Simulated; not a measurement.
# SrHGaGe, PBE0: a self-consistent calculation at fixed positions

Program: an electronic-structure code (development build), plane waves with its own PAW datasets. The cell is a crystal's, with a point defect. It was generated, and needn't be a real material.

## Input

Lengths are in Å, energies in eV and positions fractional. Keys for the starting density, mixing and convergence are left out.

```yaml
crystal:
  lattice:
    - [4.073972, 0.008357, -0.102962]
    - [-2.029748, 3.767094, 0.135073]
    - [-0.121179, 0.113601, 4.945103]
  atoms:
    - { symbol: Sr, position: [0.99896, 0.002295, 0.996301] }
    - { symbol: H, position: [0.656097, 0.328891, 0.9064] }
    - { symbol: Ga, position: [0.294268, 0.654147, 0.449613] }
    - { symbol: Ge, position: [0.670561, 0.324541, 0.575517] }
kpoints:
  mp_grid: { grid: [3, 3, 2], shift: [0, 0, 0] }
magnetization:
  spin_polarized: false
scf:
  occupations: { method: fermi_dirac }
hamiltonian:
  pseudopotentials: { kind: paw }
  xc: pbe0
basis:
  ecutwfc: 420
```

## Result

The hybrid ran on the mesh above. Its free energy and density were then corrected to a 5×5×4 mesh, by adding the change that a PBE run showed between the two meshes.

- Free energy: -11643.0665 eV per cell, -2910.7666 eV per atom (its zero depends on the PAW datasets)
- Valence electrons: 38
- k-points at the start of the run: 10
- Spin: not polarised

Electrons near each atom are the smooth valence density's integral over a sphere (radii in Å: Sr 1.40, H 0.66, Ga 1.40, Ge 1.40). The spheres may overlap, only waves up to 11 Å⁻¹ are summed, and the values aren't ionic charges.

| Atom | Electrons |
|---|---|
| Sr 1 | 8.08 |
| H 2 | 0.71 |
| Ga 3 | 12.20 |
| Ge 4 | 13.20 |

Long-wave Fourier components of the smooth valence density, as the integral over the cell of the density times exp(-iG·r), in electrons:

| h k l | d, Å | Re | Im |
|---|---|---|---|
| 0 0 1 | 4.937 | -13.4 | 2.60 |
| 0 1 0 | 3.768 | -5.30 | -2.04 |
| 1 0 0 | 3.590 | -2.75 | 0.36 |
| 1 -1 0 | 3.573 | -7.25 | -1.56 |
| 0 1 1 | 3.063 | 20.2 | -0.44 |
| 1 -1 -1 | 2.989 | 8.46 | 0.73 |
| 1 0 -1 | 2.935 | 17.5 | 2.64 |
| 0 1 -1 | 2.932 | 6.24 | 0.43 |
| 1 0 1 | 2.873 | 3.54 | -0.18 |
| 1 -1 1 | 2.809 | 19.8 | -0.68 |
| 0 0 2 | 2.468 | 15.2 | -1.55 |
| 1 1 0 | 2.143 | 17.8 | 2.61 |
| 1 -2 0 | 2.132 | 18.0 | -0.30 |
| 0 1 2 | 2.109 | -11.3 | 0.85 |

This state isn't known to be the ground state.
